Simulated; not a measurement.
# LaO6Ba2Ru, PBEsol: a self-consistent calculation at fixed positions

Program: an electronic-structure code (development build), plane waves with its own PAW datasets. The cell is strained, with displaced atoms. It was generated, and needn't be a real material.

## Input

Lengths are in Å, energies in eV and positions fractional. Keys for the starting density, mixing and convergence are left out.

```yaml
crystal:
  lattice:
    - [2.95891, 2.939962, 4.184439]
    - [2.965652, -2.962745, 4.212494]
    - [5.992932, -0.003575, -0.013766]
  atoms:
    - { symbol: La, position: [0.510127, 0.498115, 0.988392] }
    - { symbol: O, position: [0.194744, 0.758612, 0.287792] }
    - { symbol: O, position: [0.807177, 0.249872, 0.689575] }
    - { symbol: O, position: [0.803871, 0.239878, 0.230598] }
    - { symbol: O, position: [0.192522, 0.748039, 0.774824] }
    - { symbol: Ba, position: [0.750273, 0.727464, 0.261255] }
    - { symbol: Ba, position: [0.244855, 0.256212, 0.743444] }
    - { symbol: Ru, position: [0.001527, 0.011921, 0.489362] }
    - { symbol: O, position: [0.266955, 0.192065, 0.268133] }
    - { symbol: O, position: [0.751879, 0.806135, 0.71821] }
kpoints:
  mp_grid: { grid: [4, 4, 4], shift: [0.0, 0.0, 0.5] }
magnetization:
  spin_polarized: false
scf:
  occupations: { method: fermi_dirac }
  lower_state_search: "off"
hamiltonian:
  pseudopotentials: { kind: paw }
  xc: pbesol
basis:
  ecutwfc: 420
```

## Result

- Free energy: -27076.6006 eV per cell, -2707.6601 eV per atom (its zero depends on the PAW datasets)
- Energy extrapolated to zero smearing: -27076.4778 eV per cell
- Valence electrons: 83
- k-points at the start of the run: 32
- Spin: not polarised

Electrons near each atom are the smooth valence density's integral over a sphere (radii in Å: La 1.40, O 0.95, Ba 1.40, Ru 1.40). The spheres may overlap, only waves up to 11 Å⁻¹ are summed, and the values aren't ionic charges.

| Atom | Electrons |
|---|---|
| La 1 | 8.57 |
| O 2 | 5.66 |
| O 3 | 5.72 |
| O 4 | 5.69 |
| O 5 | 5.65 |
| Ba 6 | 7.38 |
| Ba 7 | 7.37 |
| Ru 8 | 16.25 |
| O 9 | 5.69 |
| O 10 | 5.67 |

Long-wave Fourier components of the smooth valence density, as the integral over the cell of the density times exp(-iG·r), in electrons:

| h k l | d, Å | Re | Im |
|---|---|---|---|
| 0 0 1 | 4.905 | -9.68 | -0.64 |
| 1 1 1 | 4.856 | -9.19 | 0.31 |
| 0 1 0 | 4.848 | 8.71 | -0.99 |
| 1 0 0 | 4.816 | 12.7 | 0.36 |
| 0 1 1 | 4.209 | -18.0 | -0.32 |
| 1 1 0 | 4.205 | 17.1 | -1.36 |
| 1 0 1 | 4.202 | -17.7 | -1.31 |
| 1 1 2 | 2.996 | 11.7 | 0.31 |
| 0 1 -1 | 2.991 | -11.9 | 2.18 |
| 1 0 -1 | 2.978 | -12.0 | -0.62 |
| 1 2 1 | 2.971 | -12.0 | -0.52 |
| 2 1 1 | 2.954 | -11.7 | -0.57 |
| 1 -1 0 | 2.951 | 11.3 | -0.42 |
| 1 0 2 | 2.554 | 8.69 | 1.13 |

This state isn't known to be the ground state.
